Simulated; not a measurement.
# Mn2, PBE: a self-consistent calculation at fixed positions

Program: an electronic-structure code (development build), plane waves with its own PAW datasets. The cell is a known structure type with other elements put in, at an estimated volume. It was generated, and needn't be a real material.

## Input

Lengths are in Å, energies in eV and positions fractional. Keys for the starting density, mixing and convergence are left out.

```yaml
crystal:
  lattice:
    - [2.71175287, 0.0, 0.0]
    - [0.0, 2.71175287, 0.0]
    - [0.0, 0.0, 3.83499769]
  atoms:
    - { symbol: Mn, position: [0.0, 0.0, 0.0], spin: 3.67, spin_axis: [0.0, 0.0, 1.0] }
    - { symbol: Mn, position: [0.5, 0.5, 0.5], spin: 3.67, spin_axis: [0.86603, 0.0, -0.5] }
kpoints:
  mp_grid: { grid: [7, 7, 5], shift: [0.5, 0.5, 0.5] }
magnetization:
  noncollinear: true
  spin_orbit: false
scf:
  occupations: { method: fermi_dirac, width: 0.0573 }
hamiltonian:
  pseudopotentials: { kind: paw }
  xc: pbe
basis:
  ecutwfc: 420
```

## Result

The moments were held by a constraint that the input above leaves out: spin_locking {"lock_directions": true}.

- Free energy: -7797.1020 eV per cell, -3898.5510 eV per atom (its zero depends on the PAW datasets)
- Energy extrapolated to zero smearing: -7797.0875 eV per cell
- Valence electrons: 30
- k-points at the start of the run: 30
- Spin: spinor wavefunctions
- Total spin moment of the cell: about (2.5, 0.0, 1.4) μB

Electrons near each atom are the smooth valence density's integral over a sphere (radii in Å: Mn 1.40). The spheres may overlap, only waves up to 11 Å⁻¹ are summed, and the values aren't ionic charges. The spin moments are the program's own, under a smooth weight round each atom that overlaps its neighbours', so an atom can show some of a neighbour's spin and they needn't add up to the total.

| Atom | Electrons | Spin moment (x, y, z), μB |
|---|---|---|
| Mn 1 | 14.45 | 0.03, 0.00, 2.60 |
| Mn 2 | 14.45 | 2.27, 0.00, -1.27 |

Long-wave Fourier components of the smooth valence density, as its integral over the cell times exp(-iG·r), in electrons:

| h k l | d, Å | Re | Im |
|---|---|---|---|
| 0 1 1 | 2.214 | 16.4 | 0.00 |
| 0 1 -1 | 2.214 | 16.4 | 0.00 |
| 1 0 1 | 2.214 | 16.4 | 0.00 |
| 1 0 -1 | 2.214 | 16.4 | 0.00 |
| 0 0 2 | 1.917 | 14.3 | 0.00 |
| 1 1 0 | 1.917 | 14.3 | 0.00 |
| 1 -1 0 | 1.917 | 14.3 | 0.00 |
| 1 1 2 | 1.356 | 8.84 | 0.00 |
| 1 1 -2 | 1.356 | 8.84 | 0.00 |
| 1 -1 2 | 1.356 | 8.84 | 0.00 |
| 1 -1 -2 | 1.356 | 8.84 | 0.00 |
| 0 2 0 | 1.356 | 8.78 | 0.00 |
| 2 0 0 | 1.356 | 8.78 | 0.00 |
| 0 1 3 | 1.156 | 6.21 | 0.00 |
